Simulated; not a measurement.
# Si2Tm2Pt2, r2SCAN: a self-consistent calculation at fixed positions

Program: an electronic-structure code (development build), plane waves with its own PAW datasets. The cell is a known structure type with other elements put in, then strained and with its atoms displaced. It was generated, and needn't be a real material.

## Input

Lengths are in Å, energies in eV and positions fractional. Keys for the starting density, mixing and convergence are left out.

```yaml
crystal:
  lattice:
    - [4.185535, -0.004098, -0.002029]
    - [-2.096317, 3.645602, -0.003698]
    - [-0.00352, -0.009441, 7.27794]
  atoms:
    - { symbol: Si, position: [0.365522, 0.671974, 0.754755] }
    - { symbol: Si, position: [0.717046, 0.326993, 0.226743] }
    - { symbol: Tm, position: [0.964491, 0.95521, 0.008697] }
    - { symbol: Tm, position: [0.929188, 0.991015, 0.524385] }
    - { symbol: Pt, position: [0.307357, 0.654071, 0.294156] }
    - { symbol: Pt, position: [0.717656, 0.361959, 0.729555] }
kpoints:
  mp_grid: { grid: [5, 5, 3], shift: [0.5, 0.5, 0.5] }
magnetization:
  spin_polarized: false
scf:
  occupations: { method: fermi_dirac }
  lower_state_search: standard
hamiltonian:
  pseudopotentials: { kind: paw }
  xc: r2scan
basis:
  ecutwfc: 500
```

## Result

- Free energy: -52200.7326 eV per cell, -8700.1221 eV per atom (its zero depends on the PAW datasets)
- Energy extrapolated to zero smearing: -52200.4428 eV per cell
- Valence electrons: 90
- k-points at the start of the run: 38
- Spin: not polarised

Electrons near each atom are the smooth valence density's integral over a sphere (radii in Å: Si 1.40, Tm 1.40, Pt 1.40). The spheres may overlap, only waves up to 11 Å⁻¹ are summed, and the values aren't ionic charges.

| Atom | Electrons |
|---|---|
| Si 1 | 3.75 |
| Si 2 | 3.75 |
| Tm 3 | 20.95 |
| Tm 4 | 21.15 |
| Pt 5 | 17.28 |
| Pt 6 | 17.36 |

Long-wave Fourier components of the smooth valence density, as its integral over the cell times exp(-iG·r), in electrons:

| h k l | d, Å | Re | Im |
|---|---|---|---|
| 0 0 1 | 7.278 | -5.84 | 2.60 |
| 0 1 0 | 3.643 | 17.1 | 6.64 |
| 0 0 2 | 3.639 | 7.52 | -4.14 |
| 1 -1 0 | 3.632 | 16.5 | 6.56 |
| 1 0 0 | 3.626 | 24.2 | 12.4 |
| 0 1 -1 | 3.261 | -13.7 | 1.50 |
| 0 1 1 | 3.255 | 18.1 | 2.53 |
| 1 -1 1 | 3.251 | 19.2 | -7.38 |
| 1 -1 -1 | 3.250 | -11.3 | -9.95 |
| 1 0 -1 | 3.248 | 23.2 | -4.03 |
| 1 0 1 | 3.243 | -17.8 | 0.71 |
| 0 1 -2 | 2.578 | 43.4 | 12.0 |
| 1 -1 2 | 2.571 | 33.0 | -2.10 |
| 0 1 2 | 2.571 | 32.7 | -1.95 |

This state isn't known to be the ground state.
